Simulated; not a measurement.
# PbPCa3, r2SCAN0: a self-consistent calculation at fixed positions

Program: an electronic-structure code (development build), plane waves with its own PAW datasets. The cell is a known structure type with other elements put in, at an estimated volume. It was generated, and needn't be a real material.

## Input

Lengths are in Å, energies in eV and positions fractional. Keys for the starting density, mixing and convergence are left out.

```yaml
crystal:
  lattice:
    - [5.208816, 0.0, 0.0]
    - [0.0, 5.208816, 0.0]
    - [0.0, 0.0, 5.208816]
  atoms:
    - { symbol: Pb, position: [0.0, 0.0, 0.0] }
    - { symbol: P, position: [0.5, 0.5, 0.5] }
    - { symbol: Ca, position: [0.0, 0.5, 0.5] }
    - { symbol: Ca, position: [0.5, 0.0, 0.5] }
    - { symbol: Ca, position: [0.5, 0.5, 0.0] }
kpoints:
  mp_grid: { grid: [2, 2, 2], shift: [0, 0, 0] }
magnetization:
  spin_polarized: false
scf:
  occupations: { method: fermi_dirac }
hamiltonian:
  pseudopotentials: { kind: paw }
  xc: r2scan0
basis:
  ecutwfc: 500
```

## Result

The hybrid ran on the mesh above. Its free energy and density were then corrected to a 4×4×4 mesh, by adding the change that an r2SCAN run showed between the two meshes.

- Free energy: -18145.7719 eV per cell, -3629.1544 eV per atom (its zero depends on the PAW datasets)
- Valence electrons: 49
- k-points at the start of the run: 4
- Spin: not polarised

Electrons near each atom are the smooth valence density's integral over a sphere (radii in Å: Pb 1.40, P 1.39, Ca 1.40). The spheres may overlap, only waves up to 11 Å⁻¹ are summed, and the values aren't ionic charges.

| Atom | Electrons |
|---|---|
| Pb 1 | 12.05 |
| P 2 | 4.91 |
| Ca 3 | 8.51 |
| Ca 4 | 8.51 |
| Ca 5 | 8.51 |

Long-wave Fourier components of the smooth valence density, as its integral over the cell times exp(-iG·r), in electrons:

| h k l | d, Å | Re | Im |
|---|---|---|---|
| 0 0 1 | 5.209 | -0.43 | 0.00 |
| 0 1 0 | 5.209 | -0.43 | 0.00 |
| 1 0 0 | 5.209 | -0.43 | 0.00 |
| 0 1 1 | 3.683 | 5.42 | 0.00 |
| 0 1 -1 | 3.683 | 5.42 | 0.00 |
| 1 0 1 | 3.683 | 5.42 | 0.00 |
| 1 0 -1 | 3.683 | 5.42 | 0.00 |
| 1 1 0 | 3.683 | 5.42 | 0.00 |
| 1 -1 0 | 3.683 | 5.42 | 0.00 |
| 1 1 1 | 3.007 | 22.3 | 0.00 |
| 1 1 -1 | 3.007 | 22.3 | 0.00 |
| 1 -1 1 | 3.007 | 22.3 | 0.00 |
| 1 -1 -1 | 3.007 | 22.3 | 0.00 |
| 0 0 2 | 2.604 | 22.4 | 0.00 |

This state isn't known to be the ground state.
